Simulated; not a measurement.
# K2SnCl6In, r2SCAN: a self-consistent calculation at fixed positions

Program: an electronic-structure code (development build), plane waves with its own PAW datasets. The cell is a crystal's, with a point defect. It was generated, and needn't be a real material.

## Input

Lengths are in Å, energies in eV and positions fractional. Keys for the starting density, mixing and convergence are left out.

```yaml
crystal:
  lattice:
    - [-0.012483, 5.199185, 5.176747]
    - [5.171476, 0.028544, 5.135719]
    - [5.193938, 5.180619, 0.006082]
  atoms:
    - { symbol: K, position: [0.280787, 0.232397, 0.233355] }
    - { symbol: K, position: [0.77694, 0.751734, 0.729177] }
    - { symbol: Sn, position: [0.07011, 0.972416, 0.976722] }
    - { symbol: Cl, position: [0.783046, 0.255889, 0.189532] }
    - { symbol: Cl, position: [0.221698, 0.784659, 0.276154] }
    - { symbol: Cl, position: [0.210348, 0.748715, 0.794286] }
    - { symbol: Cl, position: [0.727485, 0.246386, 0.755253] }
    - { symbol: Cl, position: [0.202332, 0.300016, 0.733449] }
    - { symbol: Cl, position: [0.774206, 0.711199, 0.282843] }
    - { symbol: In, position: [0.35475, 0.560373, 0.557882] }
kpoints:
  mp_grid: { grid: [3, 3, 3], shift: [0.0, 0.5, 0.5] }
magnetization:
  spin_polarized: false
scf:
  occupations: { method: fermi_dirac, width: 0.0103 }
  lower_state_search: "off"
hamiltonian:
  pseudopotentials: { kind: paw }
  xc: r2scan
basis:
  ecutwfc: 500
```

## Result

- Free energy: -21245.7810 eV per cell, -2124.5781 eV per atom (its zero depends on the PAW datasets)
- Energy extrapolated to zero smearing: -21245.7805 eV per cell
- Valence electrons: 87
- k-points at the start of the run: 14
- Spin: not polarised

Electrons near each atom are the smooth valence density's integral over a sphere (radii in Å: K 1.40, Sn 1.40, Cl 1.28, In 1.40). The spheres may overlap, only waves up to 11 Å⁻¹ are summed, and the values aren't ionic charges.

| Atom | Electrons |
|---|---|
| K 1 | 7.78 |
| K 2 | 7.79 |
| Sn 3 | 12.51 |
| Cl 4 | 6.24 |
| Cl 5 | 6.46 |
| Cl 6 | 6.57 |
| Cl 7 | 6.20 |
| Cl 8 | 6.47 |
| Cl 9 | 6.19 |
| In 10 | 11.97 |

Long-wave Fourier components of the smooth valence density, as its integral over the cell times exp(-iG·r), in electrons:

| h k l | d, Å | Re | Im |
|---|---|---|---|
| 1 0 0 | 6.000 | 9.33 | -12.7 |
| 1 1 1 | 5.981 | 0.47 | -2.98 |
| 0 0 1 | 5.972 | 2.42 | 5.72 |
| 0 1 0 | 5.937 | 0.11 | 5.83 |
| 0 1 1 | 5.189 | 15.9 | -9.44 |
| 1 0 1 | 5.176 | 16.1 | 3.39 |
| 1 1 0 | 5.153 | 16.8 | 4.47 |
| 1 0 -1 | 3.669 | 13.7 | 1.14 |
| 2 1 1 | 3.668 | 15.1 | -0.52 |
| 1 1 2 | 3.668 | 21.4 | -0.53 |
| 1 -1 0 | 3.661 | 11.9 | -1.41 |
| 1 2 1 | 3.644 | 20.2 | -1.97 |
| 0 1 -1 | 3.635 | 21.0 | -1.42 |
| 1 -1 -1 | 3.133 | 7.41 | -13.0 |

This state isn't known to be the ground state.
